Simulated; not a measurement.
# Cu2Hg2S4Sc2Fe2O6, PBE: a self-consistent calculation at fixed positions

Program: an electronic-structure code (development build), plane waves with its own PAW datasets. The cell is a stack of two films. It was generated, and needn't be a real material.

## Input

Lengths are in Å, energies in eV and positions fractional. Keys for the starting density, mixing and convergence are left out.

```yaml
crystal:
  lattice:
    - [6.257096, -0.041494, -0.133592]
    - [2.456491, -4.863446, -0.065248]
    - [-0.224711, 0.028818, 10.186915]
  atoms:
    - { symbol: Cu, position: [0.707316, 0.689022, 0.242536] }
    - { symbol: Cu, position: [0.159536, 0.926171, 0.094552] }
    - { symbol: Hg, position: [0.953999, 0.001973, 0.522979] }
    - { symbol: Hg, position: [0.346899, 0.352139, 0.397869] }
    - { symbol: S, position: [0.653899, 0.936117, 0.449035] }
    - { symbol: S, position: [0.818343, 0.863947, 0.034072] }
    - { symbol: S, position: [0.407897, 0.572678, 0.179971] }
    - { symbol: S, position: [0.008378, 0.296646, 0.291682] }
    - { symbol: Sc, position: [0.421795, 0.930584, 0.846374] }
    - { symbol: Sc, position: [0.076886, 0.619772, 0.677026] }
    - { symbol: Fe, position: [0.875899, 0.195188, 0.758581] }
    - { symbol: Fe, position: [0.204242, 0.577134, 0.918077] }
    - { symbol: O, position: [0.048537, 0.002896, 0.930432] }
    - { symbol: O, position: [0.118632, 0.35671, 0.789046] }
    - { symbol: O, position: [0.258262, 0.899847, 0.689274] }
    - { symbol: O, position: [0.729719, 0.996714, 0.728754] }
    - { symbol: O, position: [0.803449, 0.462767, 0.625224] }
    - { symbol: O, position: [0.587585, 0.53376, 0.877166] }
kpoints:
  mp_grid: { grid: [3, 4, 2], shift: [0.5, 0.5, 0.5] }
magnetization:
  spin_polarized: false
scf:
  occupations: { method: fermi_dirac }
  lower_state_search: "off"
hamiltonian:
  pseudopotentials: { kind: paw }
  xc: pbe
basis:
  ecutwfc: 420
```

## Result

- Free energy: -61116.6773 eV per cell, -3395.3710 eV per atom (its zero depends on the PAW datasets)
- Energy extrapolated to zero smearing: -61116.4094 eV per cell
- Valence electrons: 192
- k-points at the start of the run: 12
- Spin: not polarised

Electrons near each atom are the smooth valence density's integral over a sphere (radii in Å: Cu 1.40, Hg 1.40, S 1.32, Sc 1.40, Fe 1.40, O 0.95). The spheres may overlap, only waves up to 11 Å⁻¹ are summed, and the values aren't ionic charges.

| Atom | Electrons |
|---|---|
| Cu 1 | 18.59 |
| Cu 2 | 19.32 |
| Hg 3 | 18.84 |
| Hg 4 | 18.72 |
| S 5 | 5.62 |
| S 6 | 5.15 |
| S 7 | 5.42 |
| S 8 | 5.29 |
| Sc 9 | 10.00 |
| Sc 10 | 10.38 |
| Fe 11 | 16.48 |
| Fe 12 | 15.59 |
| O 13 | 5.65 |
| O 14 | 5.78 |
| O 15 | 5.62 |
| O 16 | 5.65 |
| O 17 | 5.51 |
| O 18 | 5.52 |

Long-wave Fourier components of the smooth valence density, as its integral over the cell times exp(-iG·r), in electrons:

| h k l | d, Å | Re | Im |
|---|---|---|---|
| 0 0 1 | 10.180 | 2.52 | 17.5 |
| 1 0 0 | 5.564 | 31.0 | -10.9 |
| 0 0 2 | 5.090 | -14.5 | 9.52 |
| 1 0 -1 | 4.958 | -2.89 | -41.7 |
| 1 1 0 | 4.937 | 21.7 | 1.76 |
| 0 1 0 | 4.847 | 11.9 | 14.6 |
| 1 0 1 | 4.809 | -0.44 | 2.55 |
| 1 1 -1 | 4.509 | 14.4 | -34.4 |
| 0 1 -1 | 4.385 | -13.8 | 15.1 |
| 1 1 1 | 4.378 | 6.94 | 1.17 |
| 0 1 1 | 4.367 | 13.4 | 32.8 |
| 1 0 -2 | 3.825 | -4.16 | 1.27 |
| 1 0 2 | 3.689 | 20.9 | -47.7 |
| 1 1 -2 | 3.612 | 42.3 | 46.9 |

This state isn't known to be the ground state.
